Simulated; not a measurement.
# NaBiCs2Cl6, PBE: a self-consistent calculation at fixed positions

Program: an electronic-structure code (development build), plane waves with its own PAW datasets. The cell matches entry 4002957 of the Crystallography Open Database, at 1.001 times its volume per atom.

## Input

Lengths are in Å, energies in eV and positions fractional. Keys for the starting density, mixing and convergence are left out.

```yaml
crystal:
  lattice:
    - [0.0, 5.423207, 5.423207]
    - [5.423207, 0.0, 5.423207]
    - [5.423207, 5.423207, 0.0]
  atoms:
    - { symbol: Na, position: [0.0, 0.0, 0.0] }
    - { symbol: Bi, position: [0.5, 0.5, 0.5] }
    - { symbol: Cs, position: [0.25, 0.25, 0.25] }
    - { symbol: Cs, position: [0.75, 0.75, 0.75] }
    - { symbol: Cl, position: [0.7477, 0.2523, 0.2523] }
    - { symbol: Cl, position: [0.2523, 0.7477, 0.2523] }
    - { symbol: Cl, position: [0.2523, 0.7477, 0.7477] }
    - { symbol: Cl, position: [0.7477, 0.2523, 0.7477] }
    - { symbol: Cl, position: [0.2523, 0.2523, 0.7477] }
    - { symbol: Cl, position: [0.7477, 0.7477, 0.2523] }
kpoints:
  mp_grid: { grid: [3, 3, 3], shift: [0.0, 0.0, 0.0] }
magnetization:
  spin_polarized: false
scf:
  occupations: { method: fermi_dirac }
  lower_state_search: "off"
hamiltonian:
  pseudopotentials: { kind: paw }
  xc: pbe
basis:
  ecutwfc: 420
```

## Result

- Free energy: -31717.6994 eV per cell, -3171.7699 eV per atom (its zero depends on the PAW datasets)
- Energy extrapolated to zero smearing: -31717.6994 eV per cell
- Valence electrons: 84
- k-points at the start of the run: 4
- Spin: not polarised

Electrons near each atom are the smooth valence density's integral over a sphere (radii in Å: Na 1.40, Bi 1.40, Cs 1.40, Cl 1.28). The spheres may overlap, only waves up to 11 Å⁻¹ are summed, and the values aren't ionic charges.

| Atom | Electrons |
|---|---|
| Na 1 | 8.29 |
| Bi 2 | 12.59 |
| Cs 3 | 6.68 |
| Cs 4 | 6.68 |
| Cl 5 | 6.22 |
| Cl 6 | 6.22 |
| Cl 7 | 6.22 |
| Cl 8 | 6.22 |
| Cl 9 | 6.22 |
| Cl 10 | 6.22 |

Long-wave Fourier components of the smooth valence density, as its integral over the cell times exp(-iG·r), in electrons:

| h k l | d, Å | Re | Im |
|---|---|---|---|
| 0 0 1 | 6.262 | -4.81 | 0.00 |
| 0 1 0 | 6.262 | -4.81 | 0.00 |
| 1 0 0 | 6.262 | -4.81 | 0.00 |
| 1 1 1 | 6.262 | -4.81 | 0.00 |
| 0 1 1 | 5.423 | 18.9 | 0.00 |
| 1 0 1 | 5.423 | 18.9 | 0.00 |
| 1 1 0 | 5.423 | 18.9 | 0.00 |
| 1 1 2 | 3.835 | 16.3 | 0.00 |
| 1 -1 0 | 3.835 | 16.3 | 0.00 |
| 0 1 -1 | 3.835 | 16.3 | 0.00 |
| 1 0 -1 | 3.835 | 16.3 | 0.00 |
| 1 2 1 | 3.835 | 16.3 | 0.00 |
| 2 1 1 | 3.835 | 16.3 | 0.00 |
| 1 2 2 | 3.270 | -1.51 | 0.00 |

This state isn't known to be the ground state.
